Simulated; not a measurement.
# OsZnBa2O6, PBE +U with spin-orbit coupling: a self-consistent calculation at fixed positions

Program: an electronic-structure code (development build), plane waves with its own PAW datasets. The cell is a known structure type with other elements put in, at an estimated volume. It was generated, and needn't be a real material.

## Input

Lengths are in Å, energies in eV and positions fractional. Keys for the starting density, mixing and convergence are left out.

```yaml
crystal:
  lattice:
    - [0.0, 4.03922388, 4.03922388]
    - [4.03922388, 0.0, 4.03922388]
    - [4.03922388, 4.03922388, 0.0]
  atoms:
    - { symbol: Os, position: [0.0, 0.0, 0.0] }
    - { symbol: Zn, position: [0.5, 0.5, 0.5] }
    - { symbol: Ba, position: [0.25, 0.25, 0.25] }
    - { symbol: Ba, position: [0.75, 0.75, 0.75] }
    - { symbol: O, position: [0.762426652, 0.237573348, 0.237573348] }
    - { symbol: O, position: [0.237573348, 0.762426652, 0.762426652] }
    - { symbol: O, position: [0.237573348, 0.762426652, 0.237573348] }
    - { symbol: O, position: [0.762426652, 0.237573348, 0.762426652] }
    - { symbol: O, position: [0.237573348, 0.237573348, 0.762426652] }
    - { symbol: O, position: [0.762426652, 0.762426652, 0.237573348] }
kpoints:
  mp_grid: { grid: [4, 4, 4], shift: [0.0, 0.0, 0.0] }
magnetization:
  noncollinear: true
  spin_orbit: true
scf:
  occupations: { method: fermi_dirac }
hamiltonian:
  pseudopotentials: { kind: paw_fr }
  xc: pbe
  hubbard:
    projectors: all-electron-ortho-atomic
    sites: [{ species: Os, l: d, u_eff: 3.36 }]
basis:
  ecutwfc: 420
```

## Result

- Free energy: -30046.7393 eV per cell, -3004.6739 eV per atom (its zero depends on the PAW datasets)
- Energy extrapolated to zero smearing: -30046.6666 eV per cell
- Valence electrons: 84
- k-points at the start of the run: 36 (the crystal's symmetry wasn't imposed)
- Spin: spinor wavefunctions, with every site's spin moment under 0.01 μB

Electrons near each atom are the smooth valence density's integral over a sphere (radii in Å: Os 1.40, Zn 1.40, Ba 1.40, O 0.95). The spheres may overlap, only waves up to 11 Å⁻¹ are summed, and the values aren't ionic charges.

| Atom | Electrons |
|---|---|
| Os 1 | 15.89 |
| Zn 2 | 11.44 |
| Ba 3 | 7.43 |
| Ba 4 | 7.43 |
| O 5 | 5.72 |
| O 6 | 5.72 |
| O 7 | 5.72 |
| O 8 | 5.72 |
| O 9 | 5.72 |
| O 10 | 5.72 |

Eigenvalues of the Hubbard occupation matrices (spin and orbital together):

- Os 1 5d: 0.44 0.44 0.44 0.44 0.45 0.45 0.66 0.66 0.89 0.89

Long-wave Fourier components of the smooth valence density, as its integral over the cell times exp(-iG·r), in electrons:

| h k l | d, Å | Re | Im |
|---|---|---|---|
| 0 0 1 | 4.664 | 4.61 | 0.00 |
| 0 1 0 | 4.664 | 4.61 | 0.00 |
| 1 0 0 | 4.664 | 4.61 | 0.00 |
| 1 1 1 | 4.664 | 4.60 | 0.00 |
| 0 1 1 | 4.039 | 20.6 | 0.00 |
| 1 0 1 | 4.039 | 20.6 | 0.00 |
| 1 1 0 | 4.039 | 20.6 | 0.00 |
| 0 1 -1 | 2.856 | 14.3 | 0.00 |
| 1 0 -1 | 2.856 | 14.3 | 0.00 |
| 1 1 2 | 2.856 | 14.3 | 0.00 |
| 1 2 1 | 2.856 | 14.3 | 0.00 |
| 1 -1 0 | 2.856 | 14.3 | 0.00 |
| 2 1 1 | 2.856 | 14.3 | 0.00 |
| 0 1 2 | 2.436 | -1.08 | 0.00 |

A later search on this cell and these settings reached a state 25 meV per atom lower, so the state above isn't the ground state.
